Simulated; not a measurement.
# Li15F16, r2SCAN: a self-consistent calculation at fixed positions

Program: an electronic-structure code (development build), plane waves with its own PAW datasets. The cell is a crystal's, with a point defect. It was generated, and needn't be a real material.

## Input

Lengths are in Å, energies in eV and positions fractional. Keys for the starting density, mixing and convergence are left out.

```yaml
crystal:
  lattice:
    - [-4.01897494, 4.01897494, 4.01897494]
    - [4.01897494, -4.01897494, 4.01897494]
    - [4.01897494, 4.01897494, -4.01897494]
  atoms:
    - { symbol: Li, position: [0.0, 0.25, 0.75] }
    - { symbol: Li, position: [0.0, 0.5, 0.5] }
    - { symbol: Li, position: [0.0, 0.75, 0.25] }
    - { symbol: Li, position: [0.25, 0.0, 0.75] }
    - { symbol: Li, position: [0.25, 0.25, 0.5] }
    - { symbol: Li, position: [0.25, 0.5, 0.25] }
    - { symbol: Li, position: [0.25, 0.75, 0.0] }
    - { symbol: Li, position: [0.5, 0.0, 0.5] }
    - { symbol: Li, position: [0.5, 0.25, 0.25] }
    - { symbol: Li, position: [0.5, 0.5, 0.0] }
    - { symbol: Li, position: [0.5, 0.75, 0.75] }
    - { symbol: Li, position: [0.75, 0.0, 0.25] }
    - { symbol: Li, position: [0.75, 0.25, 0.0] }
    - { symbol: Li, position: [0.75, 0.5, 0.75] }
    - { symbol: Li, position: [0.75, 0.75, 0.5] }
    - { symbol: F, position: [0.5, 0.5, 0.5] }
    - { symbol: F, position: [0.5, 0.75, 0.25] }
    - { symbol: F, position: [0.5, 0.0, 0.0] }
    - { symbol: F, position: [0.5, 0.25, 0.75] }
    - { symbol: F, position: [0.75, 0.5, 0.25] }
    - { symbol: F, position: [0.75, 0.75, 0.0], spin: 0.1667 }
    - { symbol: F, position: [0.75, 0.0, 0.75], spin: 0.1667 }
    - { symbol: F, position: [0.75, 0.25, 0.5] }
    - { symbol: F, position: [0.0, 0.5, 0.0] }
    - { symbol: F, position: [0.0, 0.75, 0.75], spin: 0.1667 }
    - { symbol: F, position: [0.0, 0.0, 0.5] }
    - { symbol: F, position: [0.0, 0.25, 0.25], spin: 0.1667 }
    - { symbol: F, position: [0.25, 0.5, 0.75] }
    - { symbol: F, position: [0.25, 0.75, 0.5] }
    - { symbol: F, position: [0.25, 0.0, 0.25], spin: 0.1667 }
    - { symbol: F, position: [0.25, 0.25, 0.0], spin: 0.1667 }
kpoints:
  mp_grid: { grid: [3, 3, 3], shift: [0.0, 0.0, 0.0] }
magnetization:
  spin_polarized: true
scf:
  occupations: { method: fermi_dirac }
hamiltonian:
  pseudopotentials: { kind: paw }
  xc: r2scan
basis:
  ecutwfc: 500
```

## Result

- Free energy: -16080.6720 eV per cell, -518.7314 eV per atom (its zero depends on the PAW datasets)
- Energy extrapolated to zero smearing: -16080.5316 eV per cell
- Valence electrons: 157
- k-points at the start of the run: 4
- Spin: collinear
- Total spin moment of the cell: about 0.8 μB

Electrons near each atom are the smooth valence density's integral over a sphere (radii in Å: Li 1.40, F 0.96). The spheres may overlap, only waves up to 11 Å⁻¹ are summed, and the values aren't ionic charges. The spin moments are the program's own, from other spheres that don't overlap.

| Atom | Electrons | Spin moment, μB |
|---|---|---|
| Li 1 | 3.61 | 0.00 |
| Li 2 | 3.63 | 0.00 |
| Li 3 | 3.61 | 0.00 |
| Li 4 | 3.61 | 0.00 |
| Li 5 | 3.61 | 0.00 |
| Li 6 | 3.61 | 0.00 |
| Li 7 | 3.61 | 0.00 |
| Li 8 | 3.63 | 0.00 |
| Li 9 | 3.61 | 0.00 |
| Li 10 | 3.63 | 0.00 |
| Li 11 | 3.61 | 0.00 |
| Li 12 | 3.61 | 0.00 |
| Li 13 | 3.61 | 0.00 |
| Li 14 | 3.61 | 0.00 |
| Li 15 | 3.61 | 0.00 |
| F 16 | 6.78 | 0.01 |
| F 17 | 6.78 | 0.02 |
| F 18 | 6.78 | 0.01 |
| F 19 | 6.78 | 0.02 |
| F 20 | 6.78 | 0.02 |
| F 21 | 6.72 | 0.11 |
| F 22 | 6.72 | 0.11 |
| F 23 | 6.78 | 0.02 |
| F 24 | 6.78 | 0.01 |
| F 25 | 6.72 | 0.11 |
| F 26 | 6.78 | 0.01 |
| F 27 | 6.72 | 0.11 |
| F 28 | 6.78 | 0.02 |
| F 29 | 6.78 | 0.02 |
| F 30 | 6.72 | 0.11 |
| F 31 | 6.72 | 0.11 |

Long-wave Fourier components of the smooth valence density, as the integral over the cell of the density times exp(-iG·r), in electrons:

| h k l | d, Å | Re | Im |
|---|---|---|---|
| 0 0 1 | 5.684 | -2.39 | 0.00 |
| 0 1 0 | 5.684 | -2.39 | 0.00 |
| 0 1 -1 | 5.684 | -2.39 | 0.00 |
| 1 0 0 | 5.684 | -2.39 | 0.00 |
| 1 0 -1 | 5.684 | -2.39 | 0.00 |
| 1 -1 0 | 5.684 | -2.39 | 0.00 |
| 1 1 -1 | 4.019 | -2.15 | 0.00 |
| 1 -1 1 | 4.019 | -2.15 | 0.00 |
| 1 -1 -1 | 4.019 | -2.15 | 0.00 |
| 0 1 1 | 3.281 | -1.90 | 0.00 |
| 0 1 -2 | 3.281 | -1.90 | 0.00 |
| 0 2 -1 | 3.281 | -1.90 | 0.00 |
| 1 0 1 | 3.281 | -1.90 | 0.00 |
| 1 0 -2 | 3.281 | -1.90 | 0.00 |

This state isn't known to be the ground state.
